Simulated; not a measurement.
# Zn2Pd2, PBE: a self-consistent calculation at fixed positions

Program: an electronic-structure code (development build), plane waves with its own PAW datasets. The cell is strained, with displaced atoms. It was generated, and needn't be a real material.

## Input

Lengths are in Å, energies in eV and positions fractional. Keys for the starting density, mixing and convergence are left out.

```yaml
crystal:
  lattice:
    - [4.219349, 0.024464, -0.135202]
    - [0.024464, 4.247323, 0.026214]
    - [-0.110338, 0.021393, 3.276525]
  atoms:
    - { symbol: Zn, position: [0.013033, 0.513387, 0.486618] }
    - { symbol: Zn, position: [0.512288, 0.011493, 0.514004] }
    - { symbol: Pd, position: [0.971849, 0.033597, 0.986065] }
    - { symbol: Pd, position: [0.519348, 0.494704, 0.977169] }
kpoints:
  mp_grid: { grid: [4, 4, 6], shift: [0.5, 0.5, 0.5] }
magnetization:
  spin_polarized: false
scf:
  occupations: { method: fermi_dirac }
  lower_state_search: "off"
hamiltonian:
  pseudopotentials: { kind: paw }
  xc: pbe
basis:
  ecutwfc: 420
```

## Result

- Free energy: -20585.6121 eV per cell, -5146.4030 eV per atom (its zero depends on the PAW datasets)
- Energy extrapolated to zero smearing: -20585.5756 eV per cell
- Valence electrons: 60
- k-points at the start of the run: 48
- Spin: not polarised

Electrons near each atom are the smooth valence density's integral over a sphere (radii in Å: Zn 1.40, Pd 1.40). The spheres may overlap, only waves up to 11 Å⁻¹ are summed, and the values aren't ionic charges.

| Atom | Electrons |
|---|---|
| Zn 1 | 11.41 |
| Zn 2 | 11.47 |
| Pd 3 | 17.37 |
| Pd 4 | 17.38 |

Long-wave Fourier components of the smooth valence density, as its integral over the cell times exp(-iG·r), in electrons:

| h k l | d, Å | Re | Im |
|---|---|---|---|
| 0 1 0 | 4.247 | -0.30 | -3.38 |
| 1 0 0 | 4.212 | -0.12 | 4.22 |
| 0 0 1 | 3.271 | 7.12 | 2.92 |
| 1 1 0 | 3.009 | 6.63 | 1.24 |
| 1 -1 0 | 2.973 | 5.35 | 2.63 |
| 1 0 -1 | 2.670 | 0.43 | 5.08 |
| 0 1 1 | 2.608 | 0.19 | -1.83 |
| 0 1 -1 | 2.575 | -0.50 | -3.28 |
| 1 0 1 | 2.505 | -0.45 | 1.10 |
| 1 -1 -1 | 2.264 | 30.7 | 0.02 |
| 1 1 -1 | 2.257 | 30.9 | -5.22 |
| 1 1 1 | 2.174 | 30.0 | -1.26 |
| 1 -1 1 | 2.141 | 28.8 | 3.59 |
| 0 2 0 | 2.123 | 28.6 | -4.85 |

This state isn't known to be the ground state.
